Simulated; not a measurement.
# F2Eu, B3LYP: a self-consistent calculation at fixed positions

Program: an electronic-structure code (development build), plane waves with its own PAW datasets. The cell is a crystal's, with a point defect. It was generated, and needn't be a real material.

## Input

Lengths are in Å, energies in eV and positions fractional. Keys for the starting density, mixing and convergence are left out.

```yaml
crystal:
  lattice:
    - [-0.063343, 2.904828, 2.89998]
    - [2.919526, -0.044484, 2.881121]
    - [2.935432, 2.901875, -0.06039]
  atoms:
    - { symbol: F, position: [0.979337, 0.994843, 0.006933] }
    - { symbol: F, position: [0.2342, 0.236194, 0.24846] }
    - { symbol: Eu, position: [0.744152, 0.761862, 0.74601], spin: 7.0 }
kpoints:
  mp_grid: { grid: [5, 5, 5], shift: [0, 0, 0] }
magnetization:
  spin_polarized: true
scf:
  occupations: { method: fermi_dirac }
hamiltonian:
  pseudopotentials: { kind: paw }
  xc: b3lyp
basis:
  ecutwfc: 420
```

## Result

- Free energy: -10407.4514 eV per cell, -3469.1505 eV per atom (its zero depends on the PAW datasets)
- Energy extrapolated to zero smearing: -10407.4514 eV per cell
- Valence electrons: 31
- k-points at the start of the run: 63
- Spin: collinear
- Total spin moment of the cell: about 7.0 μB

Electrons near each atom are the smooth valence density's integral over a sphere (radii in Å: F 0.96, Eu 1.40). The spheres may overlap, only waves up to 11 Å⁻¹ are summed, and the values aren't ionic charges. The spin moments are the program's own, from other spheres that don't overlap.

| Atom | Electrons | Spin moment, μB |
|---|---|---|
| F 1 | 6.76 | -0.01 |
| F 2 | 6.70 | 0.00 |
| Eu 3 | 14.75 | 6.75 |

Long-wave Fourier components of the smooth valence density, as its integral over the cell times exp(-iG·r), in electrons:

| h k l | d, Å | Re | Im |
|---|---|---|---|
| 1 0 0 | 3.421 | 6.14 | 5.73 |
| 0 0 1 | 3.417 | 5.77 | 4.66 |
| 0 1 0 | 3.393 | 7.30 | 5.08 |
| 1 1 1 | 3.324 | 4.62 | -4.18 |
| 0 1 1 | 2.958 | -9.76 | -0.11 |
| 1 0 1 | 2.925 | -9.68 | -0.72 |
| 1 1 0 | 2.920 | -9.66 | 0.22 |
| 1 0 -1 | 2.107 | 15.0 | 1.19 |
| 1 -1 0 | 2.097 | 15.0 | 1.20 |
| 0 1 -1 | 2.082 | 14.8 | -0.01 |
| 1 1 2 | 2.063 | 14.6 | 1.25 |
| 2 1 1 | 2.052 | 14.3 | 2.38 |
| 1 2 1 | 2.050 | 14.4 | 1.23 |
| 1 -1 -1 | 1.799 | 3.92 | -1.07 |

This state isn't known to be the ground state.
